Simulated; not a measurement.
# Sb3CuHf2, r2SCAN: a self-consistent calculation at fixed positions

Program: an electronic-structure code (development build), plane waves with its own PAW datasets. The cell matches entry 1526691 of the Crystallography Open Database, at 0.982 times its volume per atom.

## Input

Lengths are in Å, energies in eV and positions fractional. Keys for the starting density, mixing and convergence are left out.

```yaml
crystal:
  lattice:
    - [3.897992, 0.0, 0.0]
    - [0.0, 3.897992, 0.0]
    - [0.0, 0.0, 8.542959]
  atoms:
    - { symbol: Sb, position: [0.5, 0.5, 0.0] }
    - { symbol: Cu, position: [0.0, 0.0, 0.0] }
    - { symbol: Hf, position: [0.0, 0.5, 0.734] }
    - { symbol: Hf, position: [0.5, 0.0, 0.266] }
    - { symbol: Sb, position: [0.0, 0.5, 0.382] }
    - { symbol: Sb, position: [0.5, 0.0, 0.618] }
kpoints:
  mp_grid: { grid: [5, 5, 2], shift: [0.5, 0.5, 0.0] }
magnetization:
  spin_polarized: false
scf:
  occupations: { method: gaussian, width: 0.0165 }
  lower_state_search: "off"
hamiltonian:
  pseudopotentials: { kind: paw }
  xc: r2scan
basis:
  ecutwfc: 500
```

## Result

- Free energy: -57597.0716 eV per cell, -9599.5119 eV per atom (its zero depends on the PAW datasets)
- Energy extrapolated to zero smearing: -57597.0712 eV per cell
- Valence electrons: 116
- k-points at the start of the run: 12
- Spin: not polarised

Electrons near each atom are the smooth valence density's integral over a sphere (radii in Å: Sb 1.40, Cu 1.40, Hf 1.40). The spheres may overlap, only waves up to 11 Å⁻¹ are summed, and the values aren't ionic charges.

| Atom | Electrons |
|---|---|
| Sb 1 | 13.26 |
| Cu 2 | 18.54 |
| Hf 3 | 23.92 |
| Hf 4 | 23.92 |
| Sb 5 | 13.32 |
| Sb 6 | 13.32 |

Long-wave Fourier components of the smooth valence density, as its integral over the cell times exp(-iG·r), in electrons:

| h k l | d, Å | Re | Im |
|---|---|---|---|
| 0 0 1 | 8.543 | 6.77 | 0.00 |
| 0 0 2 | 4.271 | -11.2 | 0.00 |
| 0 1 0 | 3.898 | 5.34 | 0.00 |
| 1 0 0 | 3.898 | 5.34 | 0.00 |
| 0 1 1 | 3.546 | 5.50 | -24.4 |
| 0 1 -1 | 3.546 | 5.50 | 24.4 |
| 1 0 1 | 3.546 | 5.50 | 24.4 |
| 1 0 -1 | 3.546 | 5.50 | -24.4 |
| 0 1 2 | 2.879 | 5.73 | -10.4 |
| 0 1 -2 | 2.879 | 5.73 | 10.4 |
| 1 0 2 | 2.879 | 5.73 | 10.4 |
| 1 0 -2 | 2.879 | 5.73 | -10.4 |
| 0 0 3 | 2.848 | 43.1 | 0.00 |
| 1 1 0 | 2.756 | -26.9 | 0.00 |

This state isn't known to be the ground state.
